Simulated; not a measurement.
# Ir4Sr2, PBE: a self-consistent calculation at fixed positions

Program: an electronic-structure code (development build), plane waves with its own PAW datasets. The cell is a known structure type with other elements put in, at an estimated volume. It was generated, and needn't be a real material.

## Input

Lengths are in Å, energies in eV and positions fractional. Keys for the starting density, mixing and convergence are left out.

```yaml
crystal:
  lattice:
    - [0.0, 3.844756, 3.844756]
    - [3.844756, 0.0, 3.844756]
    - [3.844756, 3.844756, 0.0]
  atoms:
    - { symbol: Ir, position: [0.625, 0.625, 0.625] }
    - { symbol: Ir, position: [0.125, 0.625, 0.625] }
    - { symbol: Ir, position: [0.625, 0.625, 0.125] }
    - { symbol: Ir, position: [0.625, 0.125, 0.625] }
    - { symbol: Sr, position: [0.0, 0.0, 0.0] }
    - { symbol: Sr, position: [0.25, 0.25, 0.25] }
kpoints:
  mp_grid: { grid: [4, 4, 4], shift: [0.0, 0.0, 0.0] }
magnetization:
  spin_polarized: false
scf:
  occupations: { method: fermi_dirac }
  lower_state_search: "off"
hamiltonian:
  pseudopotentials: { kind: paw }
  xc: pbe
basis:
  ecutwfc: 420
```

## Result

- Free energy: -54831.2283 eV per cell, -9138.5381 eV per atom (its zero depends on the PAW datasets)
- Energy extrapolated to zero smearing: -54831.1394 eV per cell
- Valence electrons: 88
- k-points at the start of the run: 8
- Spin: not polarised

Electrons near each atom are the smooth valence density's integral over a sphere (radii in Å: Ir 1.40, Sr 1.40). The spheres may overlap, only waves up to 11 Å⁻¹ are summed, and the values aren't ionic charges.

| Atom | Electrons |
|---|---|
| Ir 1 | 16.01 |
| Ir 2 | 16.01 |
| Ir 3 | 16.01 |
| Ir 4 | 16.01 |
| Sr 5 | 8.25 |
| Sr 6 | 8.25 |

Long-wave Fourier components of the smooth valence density, as its integral over the cell times exp(-iG·r), in electrons:

| h k l | d, Å | Re | Im |
|---|---|---|---|
| 0 0 1 | 4.439 | -11.9 | 11.9 |
| 0 1 0 | 4.439 | -11.9 | 11.9 |
| 1 0 0 | 4.439 | -11.9 | 11.9 |
| 1 1 1 | 4.439 | -11.9 | -11.9 |
| 0 1 -1 | 2.719 | 7.95 | 0.00 |
| 1 0 -1 | 2.719 | 7.95 | 0.00 |
| 1 1 2 | 2.719 | 7.95 | 0.00 |
| 1 2 1 | 2.719 | 7.95 | 0.00 |
| 1 -1 0 | 2.719 | 7.95 | 0.00 |
| 2 1 1 | 2.719 | 7.95 | 0.00 |
| 0 1 2 | 2.318 | 13.5 | 13.5 |
| 0 2 1 | 2.318 | 13.5 | 13.5 |
| 1 0 2 | 2.318 | 13.5 | 13.5 |
| 1 1 -1 | 2.318 | 13.5 | -13.5 |

This state isn't known to be the ground state.
